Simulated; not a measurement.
# I3CsGeScMgBa2O6, r2SCAN: a self-consistent calculation at fixed positions

Program: an electronic-structure code (development build), plane waves with its own PAW datasets. The cell is a stack of two films. It was generated, and needn't be a real material.

## Input

Lengths are in Å, energies in eV and positions fractional. Keys for the starting density, mixing and convergence are left out.

```yaml
crystal:
  lattice:
    - [5.782378, 0.038028, 0.018432]
    - [0.032977, -5.902818, -0.024903]
    - [0.03357, 0.045775, 10.765235]
  atoms:
    - { symbol: I, position: [0.708128, 0.531765, 0.138035] }
    - { symbol: I, position: [0.728846, 0.008153, 0.425044] }
    - { symbol: I, position: [0.223233, 0.518278, 0.437093] }
    - { symbol: Cs, position: [0.232845, 0.999445, 0.144739] }
    - { symbol: Ge, position: [0.759835, 0.537683, 0.45179] }
    - { symbol: Sc, position: [0.573331, 0.593294, 0.672613] }
    - { symbol: Mg, position: [0.066259, 0.102251, 0.671657] }
    - { symbol: Ba, position: [0.571987, 0.09104, 0.863708] }
    - { symbol: Ba, position: [0.054781, 0.602526, 0.853261] }
    - { symbol: O, position: [0.33239, 0.825318, 0.671928] }
    - { symbol: O, position: [0.798178, 0.828066, 0.66682] }
    - { symbol: O, position: [0.796027, 0.347829, 0.668083] }
    - { symbol: O, position: [0.337168, 0.340584, 0.671962] }
    - { symbol: O, position: [0.552213, 0.582365, 0.842179] }
    - { symbol: O, position: [0.073967, 0.110005, 0.872761] }
kpoints:
  mp_grid: { grid: [3, 3, 2], shift: [0.0, 0.0, 0.5] }
magnetization:
  spin_polarized: false
scf:
  occupations: { method: gaussian, width: 0.0175 }
  lower_state_search: "off"
hamiltonian:
  pseudopotentials: { kind: paw }
  xc: r2scan
basis:
  ecutwfc: 500
```

## Result

- Free energy: -51988.4353 eV per cell, -3465.8957 eV per atom (its zero depends on the PAW datasets)
- Energy extrapolated to zero smearing: -51988.4311 eV per cell
- Valence electrons: 151
- k-points at the start of the run: 9
- Spin: not polarised

Electrons near each atom are the smooth valence density's integral over a sphere (radii in Å: I 1.40, Cs 1.40, Ge 1.40, Sc 1.40, Mg 1.40, Ba 1.40, O 0.95). The spheres may overlap, only waves up to 11 Å⁻¹ are summed, and the values aren't ionic charges.

| Atom | Electrons |
|---|---|
| I 1 | 15.08 |
| I 2 | 15.05 |
| I 3 | 15.05 |
| Cs 4 | 6.67 |
| Ge 5 | 12.55 |
| Sc 6 | 11.17 |
| Mg 7 | 9.14 |
| Ba 8 | 7.32 |
| Ba 9 | 7.34 |
| O 10 | 5.57 |
| O 11 | 5.61 |
| O 12 | 5.62 |
| O 13 | 5.54 |
| O 14 | 5.65 |
| O 15 | 5.54 |

Long-wave Fourier components of the smooth valence density, as its integral over the cell times exp(-iG·r), in electrons:

| h k l | d, Å | Re | Im |
|---|---|---|---|
| 0 0 1 | 10.765 | -29.0 | 25.3 |
| 0 1 0 | 5.903 | -21.7 | 6.76 |
| 1 0 0 | 5.782 | -4.43 | 21.7 |
| 0 0 2 | 5.382 | -2.81 | -0.90 |
| 0 1 -1 | 5.194 | 4.75 | -8.83 |
| 0 1 1 | 5.157 | 10.2 | 3.13 |
| 1 0 1 | 5.107 | 7.42 | -7.51 |
| 1 0 -1 | 5.081 | -10.6 | -6.38 |
| 1 -1 0 | 4.133 | 18.0 | -0.19 |
| 1 1 0 | 4.129 | 4.34 | -16.6 |
| 0 1 -2 | 3.994 | -7.74 | -3.12 |
| 0 1 2 | 3.961 | -4.87 | 4.75 |
| 1 0 2 | 3.952 | 5.55 | 11.0 |
| 1 0 -2 | 3.927 | 2.27 | 1.02 |

This state isn't known to be the ground state.
